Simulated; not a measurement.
# Be4Co4, r2SCAN: a self-consistent calculation at fixed positions

Program: an electronic-structure code (development build), plane waves with its own PAW datasets. The cell is a slab in vacuum. It was generated, and needn't be a real material.

## Input

Lengths are in Å, energies in eV and positions fractional. Keys for the starting density, mixing and convergence are left out.

```yaml
crystal:
  lattice:
    - [2.552076, 0.0, 0.0]
    - [-0.040307, -3.790376, 0.0]
    - [0.0, 0.0, 22.65856188]
  atoms:
    - { symbol: Be, position: [0.015948, 0.245928, 0.37513414] }
    - { symbol: Be, position: [0.004808, 0.767473, 0.45835767] }
    - { symbol: Be, position: [0.975531, 0.252464, 0.53838576] }
    - { symbol: Be, position: [0.931884, 0.796492, 0.62210744] }
    - { symbol: Co, position: [0.436531, 0.801875, 0.3803007] }
    - { symbol: Co, position: [0.462016, 0.272159, 0.45856833] }
    - { symbol: Co, position: [0.46518, 0.820497, 0.5438993] }
    - { symbol: Co, position: [0.473559, 0.326009, 0.62486587] }
kpoints:
  mp_grid: { grid: [7, 5, 1], shift: [0.0, 0.0, 0.0] }
magnetization:
  spin_polarized: false
scf:
  occupations: { method: fermi_dirac }
  lower_state_search: "off"
hamiltonian:
  pseudopotentials: { kind: paw }
  xc: r2scan
efield:
  axis: 3
  dipole_correction: true
basis:
  ecutwfc: 500
```

## Result

- Free energy: -20896.5488 eV per cell, -2612.0686 eV per atom (its zero depends on the PAW datasets)
- Energy extrapolated to zero smearing: -20896.4120 eV per cell
- Valence electrons: 76
- k-points at the start of the run: 18
- Spin: not polarised

Electrons near each atom are the smooth valence density's integral over a sphere (radii in Å: Be 1.31, Co 1.39). The spheres may overlap, only waves up to 11 Å⁻¹ are summed, and the values aren't ionic charges.

| Atom | Electrons |
|---|---|
| Be 1 | 2.29 |
| Be 2 | 2.56 |
| Be 3 | 2.65 |
| Be 4 | 2.30 |
| Co 5 | 16.94 |
| Co 6 | 17.16 |
| Co 7 | 17.20 |
| Co 8 | 16.77 |

Long-wave Fourier components of the smooth valence density, as its integral over the cell times exp(-iG·r), in electrons:

| h k l | d, Å | Re | Im |
|---|---|---|---|
| 0 0 1 | 22.659 | -63.5 | 0.58 |
| 0 0 2 | 11.329 | 33.0 | -0.41 |
| 0 0 3 | 7.553 | -1.01 | -0.55 |
| 0 0 4 | 5.665 | -17.3 | 1.51 |
| 0 0 5 | 4.532 | 16.9 | -1.53 |
| 0 1 0 | 3.790 | 2.58 | -0.41 |
| 0 0 6 | 3.776 | -4.15 | 0.33 |
| 0 1 1 | 3.738 | 6.94 | -4.99 |
| 0 1 -1 | 3.738 | -12.9 | 5.70 |
| 0 1 2 | 3.595 | -7.25 | 6.14 |
| 0 1 -2 | 3.595 | 14.7 | -6.94 |
| 0 1 3 | 3.388 | -4.07 | -1.20 |
| 0 1 -3 | 3.388 | -4.08 | 2.99 |
| 0 0 7 | 3.237 | -8.69 | 1.38 |

This state isn't known to be the ground state.
